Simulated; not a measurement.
# Zr2Fe2Cl11, PBEsol: a self-consistent calculation at fixed positions

Program: an electronic-structure code (development build), plane waves with its own PAW datasets. The cell is a crystal's, with a point defect. It was generated, and needn't be a real material.

## Input

Lengths are in Å, energies in eV and positions fractional. Keys for the starting density, mixing and convergence are left out.

```yaml
crystal:
  lattice:
    - [3.114341, 5.397659, 0.071526]
    - [-3.101053, 5.389987, -0.034637]
    - [0.199148, 0.039952, 11.619453]
  atoms:
    - { symbol: Zr, position: [0.669579, 0.667252, 0.752901] }
    - { symbol: Zr, position: [0.333741, 0.333804, 0.248064] }
    - { symbol: Fe, position: [0.005045, 0.000407, 0.749775] }
    - { symbol: Fe, position: [0.997049, 0.998135, 0.246969] }
    - { symbol: Cl, position: [0.336912, 0.973504, 0.630697] }
    - { symbol: Cl, position: [0.685454, 0.329704, 0.630659] }
    - { symbol: Cl, position: [0.973282, 0.69696, 0.626948] }
    - { symbol: Cl, position: [0.693594, 0.97993, 0.871779] }
    - { symbol: Cl, position: [0.983253, 0.339519, 0.866802] }
    - { symbol: Cl, position: [0.342679, 0.680908, 0.86752] }
    - { symbol: Cl, position: [0.30465, 0.666681, 0.372693] }
    - { symbol: Cl, position: [0.014401, 0.30885, 0.36896] }
    - { symbol: Cl, position: [0.305978, 0.024292, 0.132705] }
    - { symbol: Cl, position: [0.017058, 0.672001, 0.128879] }
    - { symbol: Cl, position: [0.664193, 0.313853, 0.129039] }
kpoints:
  mp_grid: { grid: [4, 4, 2], shift: [0.5, 0.5, 0.5] }
magnetization:
  spin_polarized: false
scf:
  occupations: { method: fermi_dirac }
  lower_state_search: "off"
hamiltonian:
  pseudopotentials: { kind: paw }
  xc: pbesol
basis:
  ecutwfc: 420
```

## Result

- Free energy: -28840.1176 eV per cell, -1922.6745 eV per atom (its zero depends on the PAW datasets)
- Energy extrapolated to zero smearing: -28839.9436 eV per cell
- Valence electrons: 133
- k-points at the start of the run: 16
- Spin: not polarised

Electrons near each atom are the smooth valence density's integral over a sphere (radii in Å: Zr 1.40, Fe 1.40, Cl 1.28). The spheres may overlap, only waves up to 11 Å⁻¹ are summed, and the values aren't ionic charges.

| Atom | Electrons |
|---|---|
| Zr 1 | 10.12 |
| Zr 2 | 10.03 |
| Fe 3 | 15.40 |
| Fe 4 | 15.36 |
| Cl 5 | 6.22 |
| Cl 6 | 6.20 |
| Cl 7 | 6.22 |
| Cl 8 | 6.23 |
| Cl 9 | 6.23 |
| Cl 10 | 6.24 |
| Cl 11 | 6.21 |
| Cl 12 | 6.22 |
| Cl 13 | 6.25 |
| Cl 14 | 6.19 |
| Cl 15 | 6.22 |

Long-wave Fourier components of the smooth valence density, as its integral over the cell times exp(-iG·r), in electrons:

| h k l | d, Å | Re | Im |
|---|---|---|---|
| 0 0 1 | 11.614 | 4.96 | 5.03 |
| 0 0 2 | 5.807 | -51.7 | -6.44 |
| 1 1 0 | 5.394 | 24.1 | -4.71 |
| 1 0 0 | 5.389 | 24.8 | -4.53 |
| 0 1 0 | 5.378 | 16.1 | 1.10 |
| 1 0 1 | 4.951 | -22.8 | 0.86 |
| 0 1 -1 | 4.930 | 20.8 | -4.45 |
| 1 1 1 | 4.905 | 13.2 | 1.60 |
| 1 1 -1 | 4.879 | -16.5 | 5.23 |
| 0 1 1 | 4.832 | -13.9 | 2.89 |
| 1 0 -1 | 4.828 | 18.8 | 5.71 |
| 1 0 2 | 4.017 | -14.9 | 2.75 |
| 0 1 -2 | 3.998 | -17.3 | 6.26 |
| 1 1 2 | 3.966 | -13.6 | 2.07 |

This state isn't known to be the ground state.
